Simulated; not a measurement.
# MnS2Rb, PBEsol with spin-orbit coupling: a self-consistent calculation at fixed positions

Program: an electronic-structure code (development build), plane waves with its own PAW datasets. The cell is a known structure type with other elements put in, then strained and with its atoms displaced. It was generated, and needn't be a real material.

## Input

Lengths are in Å, energies in eV and positions fractional. Keys for the starting density, mixing and convergence are left out.

```yaml
crystal:
  lattice:
    - [1.886982, 3.278278, -0.031462]
    - [-1.913419, 3.293542, -0.043299]
    - [0.031391, -2.272939, 7.293167]
  atoms:
    - { symbol: Mn, position: [0.493886, 0.514623, 0.501568], spin: 4.5, spin_axis: [0.00411, -0.29754, 0.9547] }
    - { symbol: S, position: [0.228711, 0.208873, 0.693803] }
    - { symbol: S, position: [0.763918, 0.79147, 0.306545] }
    - { symbol: Rb, position: [0.993415, 0.994187, 0.996192] }
kpoints:
  mp_grid: { grid: [6, 6, 3], shift: [0.5, 0.0, 0.0] }
magnetization:
  noncollinear: true
  spin_orbit: true
scf:
  occupations: { method: cold, width: 0.0146 }
hamiltonian:
  pseudopotentials: { kind: paw_fr }
  xc: pbesol
basis:
  ecutwfc: 420
```

## Result

- Free energy: -8858.7798 eV per cell, -2214.6950 eV per atom (its zero depends on the PAW datasets)
- Energy extrapolated to zero smearing: -8858.7798 eV per cell
- Valence electrons: 36
- k-points at the start of the run: 108
- Spin: spinor wavefunctions
- Total spin moment of the cell: about (0.0, -3.5, 1.9) μB

Electrons near each atom are the smooth valence density's integral over a sphere (radii in Å: Mn 1.40, S 1.32, Rb 1.40). The spheres may overlap, only waves up to 11 Å⁻¹ are summed, and the values aren't ionic charges. The spin moments are the program's own, under a smooth weight round each atom that overlaps its neighbours', so an atom can show some of a neighbour's spin and they needn't add up to the total.

| Atom | Electrons | Spin moment (x, y, z), μB |
|---|---|---|
| Mn 1 | 13.92 | 0.04, -3.20, 1.76 |
| S 2 | 5.26 | 0.00, 0.01, 0.00 |
| S 3 | 5.24 | 0.00, 0.02, -0.01 |
| Rb 4 | 7.52 | 0.00, 0.00, 0.00 |

Long-wave Fourier components of the smooth valence density, as its integral over the cell times exp(-iG·r), in electrons:

| h k l | d, Å | Re | Im |
|---|---|---|---|
| 0 0 1 | 7.267 | -9.90 | 0.32 |
| 0 0 2 | 3.633 | 11.1 | 0.03 |
| 1 1 -1 | 3.259 | -6.23 | 0.72 |
| 0 1 0 | 3.256 | -4.53 | 1.15 |
| 1 0 0 | 3.239 | -5.46 | -0.21 |
| 0 1 -1 | 3.174 | 9.27 | -0.82 |
| 1 0 -1 | 3.145 | 9.41 | 0.46 |
| 1 1 0 | 3.126 | 9.60 | -0.34 |
| 1 1 -2 | 2.842 | 18.2 | -0.11 |
| 0 1 1 | 2.803 | 17.4 | -0.78 |
| 1 0 1 | 2.802 | 17.8 | 0.62 |
| 0 1 -2 | 2.653 | -4.25 | 0.66 |
| 1 0 -2 | 2.628 | -3.77 | -0.51 |
| 1 1 1 | 2.596 | -3.43 | 0.99 |

This state isn't known to be the ground state.
